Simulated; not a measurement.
# Eu2As2Ag2, a composed functional: a self-consistent calculation at fixed positions

Program: an electronic-structure code (development build), plane waves with its own PAW datasets. The cell is strained, with displaced atoms. It was generated, and needn't be a real material.

## Input

Lengths are in Å, energies in eV and positions fractional. Keys for the starting density, mixing and convergence are left out.

```yaml
crystal:
  lattice:
    - [2.15973, 3.651795, -0.016078]
    - [-2.260592, 3.710027, -0.108335]
    - [0.165618, -0.128947, 7.929485]
  atoms:
    - { symbol: Eu, position: [0.003658, 0.96173, 0.958779], spin: 7.0 }
    - { symbol: Eu, position: [0.05171, 0.017233, 0.50631], spin: 7.0 }
    - { symbol: As, position: [0.299771, 0.300409, 0.242324] }
    - { symbol: As, position: [0.662794, 0.64814, 0.712216] }
    - { symbol: Ag, position: [0.336547, 0.344072, 0.754366] }
    - { symbol: Ag, position: [0.682014, 0.696943, 0.242378] }
kpoints:
  mp_grid: { grid: [3, 3, 1], shift: [0, 0, 0] }
magnetization:
  spin_polarized: true
scf:
  occupations: { method: fermi_dirac }
hamiltonian:
  pseudopotentials: { kind: paw }
  xc:
    exchange: hjs_pbesol
    correlation: pbesol
    exx: { coeff: 0.265, omega: 0.243 }
basis:
  ecutwfc: 420
```

## Result

The hybrid ran on the mesh above. Its free energy and density were then corrected to a 5×5×3 mesh, by adding the change that a PBEsol run showed between the two meshes.

- Free energy: -42139.4035 eV per cell, -7023.2339 eV per atom (its zero depends on the PAW datasets)
- Valence electrons: 102
- k-points at the start of the run: 5
- Spin: collinear
- Total spin moment of the cell: about 14.1 μB

Electrons near each atom are the smooth valence density's integral over a sphere (radii in Å: Eu 1.40, As 1.40, Ag 1.40). The spheres may overlap, only waves up to 11 Å⁻¹ are summed, and the values aren't ionic charges. The spin moments are the program's own, from other spheres that don't overlap.

| Atom | Electrons | Spin moment, μB |
|---|---|---|
| Eu 1 | 14.93 | 6.86 |
| Eu 2 | 14.97 | 6.86 |
| As 3 | 14.37 | -0.03 |
| As 4 | 14.45 | -0.04 |
| Ag 5 | 18.44 | 0.00 |
| Ag 6 | 18.38 | 0.00 |

Long-wave Fourier components of the smooth valence density, as its integral over the cell times exp(-iG·r), in electrons:

| h k l | d, Å | Re | Im |
|---|---|---|---|
| 0 0 1 | 7.921 | -1.81 | 4.13 |
| 0 0 2 | 3.961 | -29.5 | -2.14 |
| 0 1 0 | 3.830 | -0.50 | 1.48 |
| 1 0 0 | 3.744 | -0.52 | -4.31 |
| 1 1 0 | 3.679 | -8.40 | -3.13 |
| 0 1 -1 | 3.522 | -4.51 | 4.47 |
| 1 0 1 | 3.409 | 5.85 | 0.38 |
| 0 1 1 | 3.380 | 5.13 | -1.59 |
| 1 1 -1 | 3.378 | 6.25 | -2.68 |
| 1 0 -1 | 3.361 | -4.00 | 1.17 |
| 1 1 1 | 3.296 | -5.59 | 21.1 |
| 0 1 -2 | 2.829 | 32.7 | -4.90 |
| 1 0 2 | 2.746 | 38.9 | 4.59 |
| 1 1 -2 | 2.740 | 46.1 | -8.98 |

This state isn't known to be the ground state.
